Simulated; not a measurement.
# Cr4P4, r2SCAN: a self-consistent calculation at fixed positions

Program: an electronic-structure code (development build), plane waves with its own PAW datasets. The cell is a slab in vacuum. It was generated, and needn't be a real material.

## Input

Lengths are in Å, energies in eV and positions fractional. Keys for the starting density, mixing and convergence are left out.

```yaml
crystal:
  lattice:
    - [5.432035, 0.0, 0.0]
    - [0.000101, 3.17768, 0.0]
    - [0.0, 0.0, 16.075672]
  atoms:
    - { symbol: Cr, position: [0.978599, 0.234846, 0.151221] }
    - { symbol: Cr, position: [0.004548, 0.753482, 0.030286] }
    - { symbol: Cr, position: [0.505447, 0.720782, 0.335562] }
    - { symbol: Cr, position: [0.501414, 0.257094, 0.226246] }
    - { symbol: P, position: [0.183242, 0.263289, 0.333275] }
    - { symbol: P, position: [0.824035, 0.717169, 0.234155] }
    - { symbol: P, position: [0.29611, 0.730938, 0.137754] }
    - { symbol: P, position: [0.706232, 0.226258, 0.031407] }
kpoints:
  mp_grid: { grid: [4, 6, 1], shift: [0.5, 0.5, 0.0] }
magnetization:
  spin_polarized: false
scf:
  occupations: { method: gaussian, width: 0.0353 }
  lower_state_search: "off"
hamiltonian:
  pseudopotentials: { kind: paw }
  xc: r2scan
basis:
  ecutwfc: 500
```

## Result

- Free energy: -16563.0253 eV per cell, -2070.3782 eV per atom (its zero depends on the PAW datasets)
- Energy extrapolated to zero smearing: -16563.0245 eV per cell
- Valence electrons: 76
- k-points at the start of the run: 12
- Spin: not polarised

Electrons near each atom are the smooth valence density's integral over a sphere (radii in Å: Cr 1.40, P 1.39). The spheres may overlap, only waves up to 11 Å⁻¹ are summed, and the values aren't ionic charges.

| Atom | Electrons |
|---|---|
| Cr 1 | 14.05 |
| Cr 2 | 13.59 |
| Cr 3 | 13.59 |
| Cr 4 | 13.93 |
| P 5 | 4.48 |
| P 6 | 5.03 |
| P 7 | 4.84 |
| P 8 | 4.59 |

Long-wave Fourier components of the smooth valence density, as the integral over the cell of the density times exp(-iG·r), in electrons:

| h k l | d, Å | Re | Im |
|---|---|---|---|
| 0 0 1 | 16.076 | 22.5 | -52.9 |
| 0 0 2 | 8.038 | -14.0 | -12.7 |
| 1 0 0 | 5.432 | 1.01 | 1.77 |
| 0 0 3 | 5.359 | 7.95 | -0.07 |
| 1 0 1 | 5.146 | 20.8 | 12.0 |
| 1 0 -1 | 5.146 | 20.7 | -4.57 |
| 1 0 2 | 4.501 | 23.1 | -18.8 |
| 1 0 -2 | 4.501 | 18.5 | 20.7 |
| 0 0 4 | 4.019 | 2.88 | -6.75 |
| 1 0 3 | 3.815 | -8.77 | -16.6 |
| 1 0 -3 | 3.815 | -4.46 | 16.5 |
| 1 0 4 | 3.231 | -4.11 | 6.47 |
| 1 0 -4 | 3.231 | -1.91 | 2.93 |
| 0 0 5 | 3.215 | 8.31 | 3.35 |

This state isn't known to be the ground state. Spin polarisation was switched off, and a magnetic state may lie much lower.
